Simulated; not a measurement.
# Tb2Nb2O8, r2SCAN: a self-consistent calculation at fixed positions

Program: an electronic-structure code (development build), plane waves with its own PAW datasets. The cell is a known structure type with other elements put in, at an estimated volume. It was generated, and needn't be a real material.

## Input

Lengths are in Å, energies in eV and positions fractional. Keys for the starting density, mixing and convergence are left out.

```yaml
crystal:
  lattice:
    - [3.56560778, 5.59976516, 0.0]
    - [3.56560778, -5.59976516, 0.0]
    - [3.29466452, 0.0, -3.85345235]
  atoms:
    - { symbol: Tb, position: [0.62963, 0.37037, 0.75] }
    - { symbol: Tb, position: [0.37037, 0.62963, 0.25] }
    - { symbol: Nb, position: [0.10286, 0.89714, 0.75] }
    - { symbol: Nb, position: [0.89714, 0.10286, 0.25] }
    - { symbol: O, position: [0.7304, 0.7966, 0.6891] }
    - { symbol: O, position: [0.2034, 0.2696, 0.8109] }
    - { symbol: O, position: [0.2696, 0.2034, 0.3109] }
    - { symbol: O, position: [0.7966, 0.7304, 0.1891] }
    - { symbol: O, position: [0.3534, 0.9434, 0.8417] }
    - { symbol: O, position: [0.0566, 0.6466, 0.6583] }
    - { symbol: O, position: [0.6466, 0.0566, 0.1583] }
    - { symbol: O, position: [0.9434, 0.3534, 0.3417] }
kpoints:
  mp_grid: { grid: [4, 4, 5], shift: [0.0, 0.0, 0.0] }
magnetization:
  spin_polarized: false
scf:
  occupations: { method: methfessel_paxton, width: 0.0118 }
  lower_state_search: standard
hamiltonian:
  pseudopotentials: { kind: paw }
  xc: r2scan
basis:
  ecutwfc: 500
```

## Result

- Free energy: -33597.6521 eV per cell, -2799.8043 eV per atom (its zero depends on the PAW datasets)
- Energy extrapolated to zero smearing: -33597.6521 eV per cell
- Valence electrons: 112
- k-points at the start of the run: 27
- Spin: not polarised

Electrons near each atom are the smooth valence density's integral over a sphere (radii in Å: Tb 1.40, Nb 1.40, O 0.95). The spheres may overlap, only waves up to 11 Å⁻¹ are summed, and the values aren't ionic charges.

| Atom | Electrons |
|---|---|
| Tb 1 | 16.64 |
| Tb 2 | 16.64 |
| Nb 3 | 12.58 |
| Nb 4 | 12.58 |
| O 5 | 5.81 |
| O 6 | 5.81 |
| O 7 | 5.81 |
| O 8 | 5.81 |
| O 9 | 5.82 |
| O 10 | 5.82 |
| O 11 | 5.82 |
| O 12 | 5.82 |

Long-wave Fourier components of the smooth valence density, as its integral over the cell times exp(-iG·r), in electrons:

| h k l | d, Å | Re | Im |
|---|---|---|---|
| 1 -1 0 | 5.600 | 5.30 | 0.00 |
| 1 0 0 | 4.879 | 0.14 | 0.00 |
| 0 1 0 | 4.879 | 0.14 | 0.00 |
| 0 1 1 | 4.606 | 7.62 | 0.00 |
| 1 0 1 | 4.606 | -7.62 | 0.00 |
| 1 -1 1 | 3.174 | 38.8 | 0.00 |
| 1 -1 -1 | 3.174 | -38.8 | 0.00 |
| 1 -2 0 | 3.075 | 6.00 | 0.00 |
| 2 -1 0 | 3.075 | 6.00 | 0.00 |
| 1 -2 -1 | 3.003 | 0.11 | 0.00 |
| 2 -1 1 | 3.003 | -0.11 | 0.00 |
| 0 2 1 | 3.002 | -35.5 | 0.00 |
| 2 0 1 | 3.002 | 35.5 | 0.00 |
| 2 -2 0 | 2.800 | -13.1 | 0.00 |

This state isn't known to be the ground state.
